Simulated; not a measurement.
# ScNd, a composed functional +U: a self-consistent calculation at fixed positions

Program: an electronic-structure code (development build), plane waves with its own PAW datasets. The cell is a known structure type with other elements put in, then strained and with its atoms displaced. It was generated, and needn't be a real material.

## Input

Lengths are in Å, energies in eV and positions fractional. Keys for the starting density, mixing and convergence are left out.

```yaml
crystal:
  lattice:
    - [3.703297, 0.016854, -0.010919]
    - [0.016854, 3.732891, 0.013279]
    - [-0.010919, 0.013279, 3.735737]
  atoms:
    - { symbol: Sc, position: [0.44399, 0.57332, 0.505125] }
    - { symbol: Nd, position: [0.961496, 0.008482, 0.995691] }
kpoints:
  mp_grid: { grid: [5, 5, 5], shift: [0.5, 0.0, 0.5] }
magnetization:
  spin_polarized: false
scf:
  occupations: { method: fermi_dirac, width: 0.1206 }
hamiltonian:
  pseudopotentials: { kind: paw }
  xc:
    exchange: { pbe: { weight: 1.0, kappa: 1.055, mu: 0.2233 } }
    correlation: { pbe: { weight: 1.0, beta: 0.0314 } }
  hubbard: { projectors: atomic, sites: [{ species: Nd, l: f, u_eff: 7.14 }] }
basis:
  ecutwfc: 420
```

## Result

- Free energy: -9503.3185 eV per cell, -4751.6592 eV per atom (its zero depends on the PAW datasets)
- Energy extrapolated to zero smearing: -9503.2414 eV per cell
- Valence electrons: 25
- k-points at the start of the run: 63
- Spin: not polarised

Electrons near each atom are the smooth valence density's integral over a sphere (radii in Å: Sc 1.40, Nd 1.40). The spheres may overlap, only waves up to 11 Å⁻¹ are summed, and the values aren't ionic charges.

| Atom | Electrons |
|---|---|
| Sc 1 | 9.60 |
| Nd 2 | 11.80 |

Eigenvalues of the Hubbard occupation matrices (for one spin):

- Nd 2 4f: 0.00 0.00 0.00 0.00 0.00 0.82 0.97

Long-wave Fourier components of the smooth valence density, as its integral over the cell times exp(-iG·r), in electrons:

| h k l | d, Å | Re | Im |
|---|---|---|---|
| 0 0 1 | 3.736 | 0.93 | 0.47 |
| 0 1 0 | 3.733 | 1.68 | 2.85 |
| 1 0 0 | 3.703 | 1.12 | -0.56 |
| 0 1 1 | 2.650 | 10.5 | -2.80 |
| 1 1 0 | 2.641 | 11.0 | 0.44 |
| 1 0 -1 | 2.638 | 10.6 | 3.27 |
| 0 1 -1 | 2.631 | 10.6 | -2.76 |
| 1 0 1 | 2.622 | 10.6 | 3.21 |
| 1 -1 0 | 2.617 | 9.06 | 5.62 |
| 1 1 1 | 2.157 | -0.62 | 1.47 |
| 1 1 -1 | 2.156 | -0.62 | 0.96 |
| 1 -1 -1 | 2.153 | 0.84 | -2.31 |
| 1 -1 1 | 2.134 | 0.48 | -1.91 |
| 0 0 2 | 1.868 | 6.47 | -0.10 |

This state isn't known to be the ground state.
